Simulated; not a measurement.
# Au4Sb8, a composed functional: a self-consistent calculation at fixed positions

Program: an electronic-structure code (development build), plane waves with its own PAW datasets. The cell matches entry 9000052 of the Crystallography Open Database, at 1.007 times its volume per atom.

## Input

Lengths are in Å, energies in eV and positions fractional. Keys for the starting density, mixing and convergence are left out.

```yaml
crystal:
  lattice:
    - [6.66463734, 0.0, 0.0]
    - [0.0, 6.66463734, 0.0]
    - [0.0, 0.0, 6.66463734]
  atoms:
    - { symbol: Au, position: [0.0, 0.0, 0.0] }
    - { symbol: Au, position: [0.5, 0.0, 0.5] }
    - { symbol: Au, position: [0.5, 0.5, 0.0] }
    - { symbol: Au, position: [0.0, 0.5, 0.5] }
    - { symbol: Sb, position: [0.386, 0.386, 0.386] }
    - { symbol: Sb, position: [0.114, 0.614, 0.886] }
    - { symbol: Sb, position: [0.886, 0.114, 0.614] }
    - { symbol: Sb, position: [0.614, 0.886, 0.114] }
    - { symbol: Sb, position: [0.614, 0.614, 0.614] }
    - { symbol: Sb, position: [0.886, 0.386, 0.114] }
    - { symbol: Sb, position: [0.114, 0.886, 0.386] }
    - { symbol: Sb, position: [0.386, 0.114, 0.886] }
kpoints:
  mp_grid: { grid: [3, 3, 3], shift: [0.5, 0.5, 0.5] }
magnetization:
  spin_polarized: false
scf:
  occupations: { method: fermi_dirac }
  lower_state_search: "off"
hamiltonian:
  pseudopotentials: { kind: paw }
  xc:
    exchange: { pbe: { weight: 1.0, kappa: 0.847, mu: 0.1515 } }
    correlation: pbe
basis:
  ecutwfc: 420
```

## Result

- Free energy: -103553.8078 eV per cell, -8629.4840 eV per atom (its zero depends on the PAW datasets)
- Energy extrapolated to zero smearing: -103553.6763 eV per cell
- Valence electrons: 196
- k-points at the start of the run: 4
- Spin: not polarised

Electrons near each atom are the smooth valence density's integral over a sphere (radii in Å: Au 1.40, Sb 1.40). The spheres may overlap, only waves up to 11 Å⁻¹ are summed, and the values aren't ionic charges.

| Atom | Electrons |
|---|---|
| Au 1 | 17.93 |
| Au 2 | 17.93 |
| Au 3 | 17.93 |
| Au 4 | 17.93 |
| Sb 5 | 13.14 |
| Sb 6 | 13.14 |
| Sb 7 | 13.14 |
| Sb 8 | 13.14 |
| Sb 9 | 13.14 |
| Sb 10 | 13.14 |
| Sb 11 | 13.14 |
| Sb 12 | 13.14 |

Long-wave Fourier components of the smooth valence density, as its integral over the cell times exp(-iG·r), in electrons:

| h k l | d, Å | Re | Im |
|---|---|---|---|
| 1 1 1 | 3.848 | 19.7 | 0.00 |
| 1 1 -1 | 3.848 | 19.7 | 0.00 |
| 1 -1 1 | 3.848 | 19.7 | 0.00 |
| 1 -1 -1 | 3.848 | 19.7 | 0.00 |
| 0 0 2 | 3.332 | 61.4 | 0.00 |
| 0 2 0 | 3.332 | 61.4 | 0.00 |
| 2 0 0 | 3.332 | 61.4 | 0.00 |
| 0 2 1 | 2.981 | 45.7 | 0.00 |
| 0 2 -1 | 2.981 | -45.7 | 0.00 |
| 1 0 2 | 2.981 | 45.7 | 0.00 |
| 1 0 -2 | 2.981 | -45.7 | 0.00 |
| 2 1 0 | 2.981 | 45.7 | 0.00 |
| 2 -1 0 | 2.981 | -45.7 | 0.00 |
| 1 1 2 | 2.721 | -31.8 | 0.00 |

This state isn't known to be the ground state.
